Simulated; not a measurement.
# C3H5, r2SCAN: a self-consistent calculation at fixed positions

Program: an electronic-structure code (development build), plane waves with its own PAW datasets. The system is an isolated atom, molecule or cluster in a periodic box.

## Input

Lengths are in Å, energies in eV and positions fractional. Keys for the starting density, mixing and convergence are left out.

```yaml
crystal:
  lattice:
    - [10.099816, 0.0, 0.0]
    - [0.0, 11.759351, 0.0]
    - [0.0, 0.0, 11.879002]
  atoms:
    - { symbol: C, position: [0.525953417, 0.50209371, 0.368483669], spin: 1.0 }
    - { symbol: C, position: [0.54875758, 0.464123416, 0.485244702], spin: 0.0 }
    - { symbol: C, position: [0.55603138, 0.541086337, 0.567958456], spin: 0.0 }
    - { symbol: H, position: [0.555656175, 0.593094818, 0.356596937], spin: 0.0 }
    - { symbol: H, position: [0.425856431, 0.498341518, 0.343836192], spin: 0.0 }
    - { symbol: H, position: [0.554855564, 0.372703575, 0.50911608], spin: 0.0 }
    - { symbol: H, position: [0.550561367, 0.627296425, 0.550973482], spin: 0.0 }
    - { symbol: H, position: [0.574143569, 0.511682271, 0.656163808], spin: 0.0 }
kpoints:
  mp_grid: { grid: [1, 1, 1], shift: [0.0, 0.0, 0.0] }
magnetization:
  spin_polarized: true
scf:
  occupations: { method: fermi_dirac }
hamiltonian:
  pseudopotentials: { kind: paw }
  xc: r2scan
basis:
  ecutwfc: 500
```

## Result

- Free energy: -832.7302 eV per cell, -104.0913 eV per atom (its zero depends on the PAW datasets)
- Energy extrapolated to zero smearing: -832.7302 eV per cell
- Valence electrons: 17
- k-points at the start of the run: 1
- Spin: collinear
- Total spin moment of the cell: about 1.0 μB

Electrons near each atom are the smooth valence density's integral over a sphere (radii in Å: C 1.06, H 0.66). The spheres may overlap, only waves up to 11 Å⁻¹ are summed, and the values aren't ionic charges. The spin moments are the program's own, from other spheres that don't overlap.

| Atom | Electrons | Spin moment, μB |
|---|---|---|
| C 1 | 4.31 | 0.16 |
| C 2 | 4.62 | -0.03 |
| C 3 | 4.60 | 0.04 |
| H 4 | 0.84 | 0.00 |
| H 5 | 0.92 | 0.00 |
| H 6 | 0.85 | 0.01 |
| H 7 | 0.95 | 0.00 |
| H 8 | 0.84 | 0.00 |

Long-wave Fourier components of the smooth valence density, as its integral over the cell times exp(-iG·r), in electrons:

| h k l | d, Å | Re | Im |
|---|---|---|---|
| 0 0 1 | 11.879 | -13.5 | -2.01 |
| 0 1 0 | 11.759 | -15.5 | 0.75 |
| 1 0 0 | 10.100 | -15.4 | 4.05 |
| 0 1 1 | 8.357 | 12.0 | 1.58 |
| 0 1 -1 | 8.357 | 12.6 | -2.36 |
| 1 0 1 | 7.695 | 11.8 | -1.52 |
| 1 0 -1 | 7.695 | 12.7 | -5.40 |
| 1 1 0 | 7.662 | 13.7 | -4.29 |
| 1 -1 0 | 7.662 | 14.3 | -2.96 |
| 1 1 1 | 6.439 | -10.2 | 1.44 |
| 1 1 -1 | 6.439 | -11.7 | 5.43 |
| 1 -1 1 | 6.439 | -11.0 | 0.94 |
| 1 -1 -1 | 6.439 | -11.4 | 4.54 |
| 0 0 2 | 5.939 | 6.14 | 1.65 |

This state isn't known to be the ground state.
